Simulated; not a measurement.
# Mo2Al2B2, a composed functional: a self-consistent calculation at fixed positions

Program: an electronic-structure code (development build), plane waves with its own PAW datasets. The cell is strained, with displaced atoms. It was generated, and needn't be a real material.

## Input

Lengths are in Å, energies in eV and positions fractional. Keys for the starting density, mixing and convergence are left out.

```yaml
crystal:
  lattice:
    - [3.314442, 0.015789, -0.005919]
    - [1.62285, -7.195963, -0.003223]
    - [0.005716, -0.000117, -3.218168]
  atoms:
    - { symbol: Mo, position: [0.130793, 0.819732, 0.7669] }
    - { symbol: Mo, position: [0.955715, 0.176806, 0.284524] }
    - { symbol: Al, position: [0.307858, 0.395535, 0.767516] }
    - { symbol: Al, position: [0.634426, 0.60784, 0.21394] }
    - { symbol: B, position: [0.460924, 0.081426, 0.78636] }
    - { symbol: B, position: [0.560474, 0.936626, 0.23036] }
kpoints:
  mp_grid: { grid: [3, 2, 3], shift: [0, 0, 0] }
magnetization:
  spin_polarized: false
scf:
  occupations: { method: fermi_dirac }
hamiltonian:
  pseudopotentials: { kind: paw }
  xc:
    exchange: pbe
    correlation: pbe
    exx: [{ coeff: 0.387, omega: 0.54 }, { coeff: 0.068 }]
basis:
  ecutwfc: 420
```

## Result

The hybrid ran on the mesh above. Its free energy and density were then corrected to a 6×3×6 mesh, by adding the change that a PBE run showed between the two meshes.

- Free energy: -11308.1760 eV per cell, -1884.6960 eV per atom (its zero depends on the PAW datasets)
- Valence electrons: 40
- k-points at the start of the run: 10
- Spin: not polarised

Electrons near each atom are the smooth valence density's integral over a sphere (radii in Å: Mo 1.40, Al 1.40, B 1.15). The spheres may overlap, only waves up to 11 Å⁻¹ are summed, and the values aren't ionic charges.

| Atom | Electrons |
|---|---|
| Mo 1 | 12.75 |
| Mo 2 | 12.78 |
| Al 3 | 2.33 |
| Al 4 | 2.37 |
| B 5 | 3.06 |
| B 6 | 3.01 |

Long-wave Fourier components of the smooth valence density, as the integral over the cell of the density times exp(-iG·r), in electrons:

| h k l | d, Å | Re | Im |
|---|---|---|---|
| 0 1 0 | 7.204 | 11.9 | -0.09 |
| 0 2 0 | 3.602 | -8.85 | -0.50 |
| 1 0 0 | 3.237 | 10.0 | -3.82 |
| 1 1 0 | 3.223 | 10.4 | -3.32 |
| 0 0 1 | 3.218 | -0.09 | 0.14 |
| 0 1 1 | 2.938 | -11.8 | 1.97 |
| 0 1 -1 | 2.938 | 11.6 | 2.36 |
| 1 -1 0 | 2.740 | -2.44 | 0.58 |
| 1 2 0 | 2.716 | -3.12 | 0.88 |
| 0 3 0 | 2.401 | -10.8 | -0.44 |
| 0 2 1 | 2.400 | -7.11 | 0.92 |
| 0 2 -1 | 2.400 | 8.18 | 1.77 |
| 1 0 1 | 2.286 | 4.79 | -2.23 |
| 1 1 1 | 2.281 | -6.19 | 2.64 |

This state isn't known to be the ground state.
